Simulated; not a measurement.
# Sm4Tl4, PBE: a self-consistent calculation at fixed positions

Program: an electronic-structure code (development build), plane waves with its own PAW datasets. The cell matches entry 1539749 of the Crystallography Open Database, at 1.032 times its volume per atom.

## Input

Lengths are in Å, energies in eV and positions fractional. Keys for the starting density, mixing and convergence are left out.

```yaml
crystal:
  lattice:
    - [5.11004026, 5.11004026, 0.0]
    - [0.0, 5.11004026, 4.36733122]
    - [5.11004026, 0.0, 4.36733122]
  atoms:
    - { symbol: Sm, position: [0.0, 0.5, 0.5], spin: 5.0 }
    - { symbol: Sm, position: [0.5, 0.0, 0.0], spin: -5.0 }
    - { symbol: Tl, position: [0.0, 0.5, 0.0], spin: 0.0 }
    - { symbol: Tl, position: [0.5, 0.0, 0.5], spin: 0.0 }
    - { symbol: Tl, position: [0.0, 0.0, 0.5], spin: 0.0 }
    - { symbol: Tl, position: [0.5, 0.5, 0.0], spin: 0.0 }
    - { symbol: Sm, position: [0.0, 0.0, 0.0], spin: 5.0 }
    - { symbol: Sm, position: [0.5, 0.5, 0.5], spin: -5.0 }
kpoints:
  mp_grid: { grid: [3, 3, 3], shift: [0.0, 0.5, 0.5] }
magnetization:
  spin_polarized: true
scf:
  occupations: { method: fermi_dirac, width: 0.031 }
hamiltonian:
  pseudopotentials: { kind: paw }
  xc: pbe
basis:
  ecutwfc: 420
```

## Result

- Free energy: -78757.6690 eV per cell, -9844.7086 eV per atom (its zero depends on the PAW datasets)
- Energy extrapolated to zero smearing: -78757.5862 eV per cell
- Valence electrons: 116
- k-points at the start of the run: 8
- Spin: collinear
- Total spin moment of the cell: about 0.0 μB

Electrons near each atom are the smooth valence density's integral over a sphere (radii in Å: Sm 1.40, Tl 1.40). The spheres may overlap, only waves up to 11 Å⁻¹ are summed, and the values aren't ionic charges. The spin moments are the program's own, from other spheres that don't overlap.

| Atom | Electrons | Spin moment, μB |
|---|---|---|
| Sm 1 | 13.77 | 5.77 |
| Sm 2 | 13.77 | -5.77 |
| Tl 3 | 11.39 | 0.00 |
| Tl 4 | 11.39 | 0.00 |
| Tl 5 | 11.39 | 0.00 |
| Tl 6 | 11.39 | 0.00 |
| Sm 7 | 13.77 | 5.77 |
| Sm 8 | 13.77 | -5.77 |

Long-wave Fourier components of the smooth valence density, as its integral over the cell times exp(-iG·r), in electrons:

| h k l | d, Å | Re | Im |
|---|---|---|---|
| 0 1 1 | 4.367 | 8.44 | 0.00 |
| 0 1 -1 | 3.613 | 7.62 | 0.00 |
| 2 1 1 | 3.613 | 7.61 | 0.00 |
| 0 0 2 | 2.784 | 57.6 | 0.00 |
| 0 2 0 | 2.784 | 57.6 | 0.00 |
| 2 0 0 | 2.784 | 57.6 | 0.00 |
| 2 2 2 | 2.784 | 57.6 | 0.00 |
| 2 0 2 | 2.555 | 52.3 | 0.00 |
| 2 2 0 | 2.555 | 52.3 | 0.00 |
| 2 1 3 | 2.205 | 6.86 | 0.00 |
| 2 1 -1 | 2.205 | 6.86 | 0.00 |
| 2 3 1 | 2.205 | 6.86 | 0.00 |
| 2 -1 1 | 2.205 | 6.86 | 0.00 |
| 0 2 2 | 2.184 | 41.6 | 0.00 |

This state isn't known to be the ground state. An open f shell has many self-consistent states, and a run often ends in a higher one.
